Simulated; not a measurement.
# ZnCl, PBEsol: a self-consistent calculation at fixed positions

Program: an electronic-structure code (development build), plane waves with its own PAW datasets. The cell is a known structure type with other elements put in, at an estimated volume, with no exact symmetry. It was generated, and needn't be a real material.

## Input

Lengths are in Å, energies in eV and positions fractional. Keys for the starting density, mixing and convergence are left out.

```yaml
crystal:
  lattice:
    - [3.47738339, 0.02701644, -0.01737025]
    - [0.02701644, 3.49085301, -0.02126495]
    - [-0.01737025, -0.02126495, 3.48591312]
  atoms:
    - { symbol: Zn, position: [0.483876, 0.520158, 0.482296] }
    - { symbol: Cl, position: [0.014496, 0.01113, 0.99688] }
kpoints:
  mp_grid: { grid: [5, 5, 5], shift: [0.5, 0.0, 0.5] }
magnetization:
  spin_polarized: false
scf:
  occupations: { method: fermi_dirac, width: 0.0102 }
  lower_state_search: "off"
hamiltonian:
  pseudopotentials: { kind: paw }
  xc: pbesol
basis:
  ecutwfc: 420
```

## Result

- Free energy: -4341.7526 eV per cell, -2170.8763 eV per atom (its zero depends on the PAW datasets)
- Energy extrapolated to zero smearing: -4341.7519 eV per cell
- Valence electrons: 19
- k-points at the start of the run: 63
- Spin: not polarised

Electrons near each atom are the smooth valence density's integral over a sphere (radii in Å: Zn 1.40, Cl 1.28). The spheres may overlap, only waves up to 11 Å⁻¹ are summed, and the values aren't ionic charges.

| Atom | Electrons |
|---|---|
| Zn 1 | 10.74 |
| Cl 2 | 6.09 |

Long-wave Fourier components of the smooth valence density, as its integral over the cell times exp(-iG·r), in electrons:

| h k l | d, Å | Re | Im |
|---|---|---|---|
| 0 1 0 | 3.490 | -4.77 | 0.85 |
| 0 0 1 | 3.486 | -4.78 | -0.92 |
| 1 0 0 | 3.477 | -4.80 | -1.29 |
| 1 1 0 | 2.482 | 9.95 | -0.59 |
| 0 1 -1 | 2.481 | 9.76 | -1.99 |
| 1 0 -1 | 2.474 | 9.94 | -0.35 |
| 0 1 1 | 2.452 | 9.86 | -0.24 |
| 1 0 1 | 2.450 | 9.68 | 1.39 |
| 1 -1 0 | 2.445 | 9.64 | 1.62 |
| 1 1 -1 | 2.037 | -5.08 | 0.64 |
| 1 1 1 | 2.007 | -5.09 | -0.75 |
| 1 -1 1 | 2.003 | -4.73 | -2.15 |
| 1 -1 -1 | 2.000 | -5.06 | -0.81 |
| 0 2 0 | 1.745 | 6.27 | -1.54 |

This state isn't known to be the ground state.
